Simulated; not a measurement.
# K4PBr2, a composed functional: a self-consistent calculation at fixed positions

Program: an electronic-structure code (development build), plane waves with its own PAW datasets. The cell is a known structure type with other elements put in, at an estimated volume. It was generated, and needn't be a real material.

## Input

Lengths are in Å, energies in eV and positions fractional. Keys for the starting density, mixing and convergence are left out.

```yaml
crystal:
  lattice:
    - [0.0, 5.243234, 0.0]
    - [5.243234, 0.0, 0.0]
    - [2.621617, 2.621617, -8.421277]
  atoms:
    - { symbol: K, position: [0.5, 0.0, 0.0] }
    - { symbol: K, position: [0.0, 0.5, 0.0] }
    - { symbol: K, position: [0.1553, 0.1553, 0.6894] }
    - { symbol: K, position: [0.8447, 0.8447, 0.3106] }
    - { symbol: P, position: [0.0, 0.0, 0.0] }
    - { symbol: Br, position: [0.3539, 0.3539, 0.2922] }
    - { symbol: Br, position: [0.6461, 0.6461, 0.7078] }
kpoints:
  mp_grid: { grid: [2, 2, 1], shift: [0, 0, 0] }
magnetization:
  spin_polarized: false
scf:
  occupations: { method: fermi_dirac, width: 0.0644 }
hamiltonian:
  pseudopotentials: { kind: paw }
  xc:
    exchange: pbe
    correlation: pbe
    exx: { coeff: 0.144, omega: 0.279 }
basis:
  ecutwfc: 420
```

## Result

The hybrid ran on the mesh above. Its free energy and density were then corrected to a 4×4×2 mesh, by adding the change that a PBE run showed between the two meshes.

- Free energy: -12481.5551 eV per cell, -1783.0793 eV per atom (its zero depends on the PAW datasets)
- Valence electrons: 55
- k-points at the start of the run: 3
- Spin: not polarised

Electrons near each atom are the smooth valence density's integral over a sphere (radii in Å: K 1.40, P 1.39, Br 1.40). The spheres may overlap, only waves up to 11 Å⁻¹ are summed, and the values aren't ionic charges.

| Atom | Electrons |
|---|---|
| K 1 | 8.02 |
| K 2 | 8.02 |
| K 3 | 7.92 |
| K 4 | 7.92 |
| P 5 | 4.68 |
| Br 6 | 6.08 |
| Br 7 | 6.08 |

Long-wave Fourier components of the smooth valence density, as its integral over the cell times exp(-iG·r), in electrons:

| h k l | d, Å | Re | Im |
|---|---|---|---|
| 0 0 1 | 8.421 | 11.6 | 0.00 |
| 0 1 0 | 5.006 | 5.30 | 0.00 |
| 0 1 1 | 5.006 | 5.30 | 0.00 |
| 1 0 0 | 5.006 | 5.30 | 0.00 |
| 1 0 1 | 5.006 | 5.30 | 0.00 |
| 0 0 2 | 4.211 | -1.06 | 0.00 |
| 0 1 2 | 3.832 | -1.12 | 0.00 |
| 0 1 -1 | 3.832 | -1.12 | 0.00 |
| 1 0 2 | 3.832 | -1.12 | 0.00 |
| 1 0 -1 | 3.832 | -1.12 | 0.00 |
| 1 1 1 | 3.708 | 11.0 | 0.00 |
| 1 -1 0 | 3.708 | 11.0 | 0.00 |
| 1 1 0 | 3.393 | -14.8 | 0.00 |
| 1 1 2 | 3.393 | -14.8 | 0.00 |

This state isn't known to be the ground state.
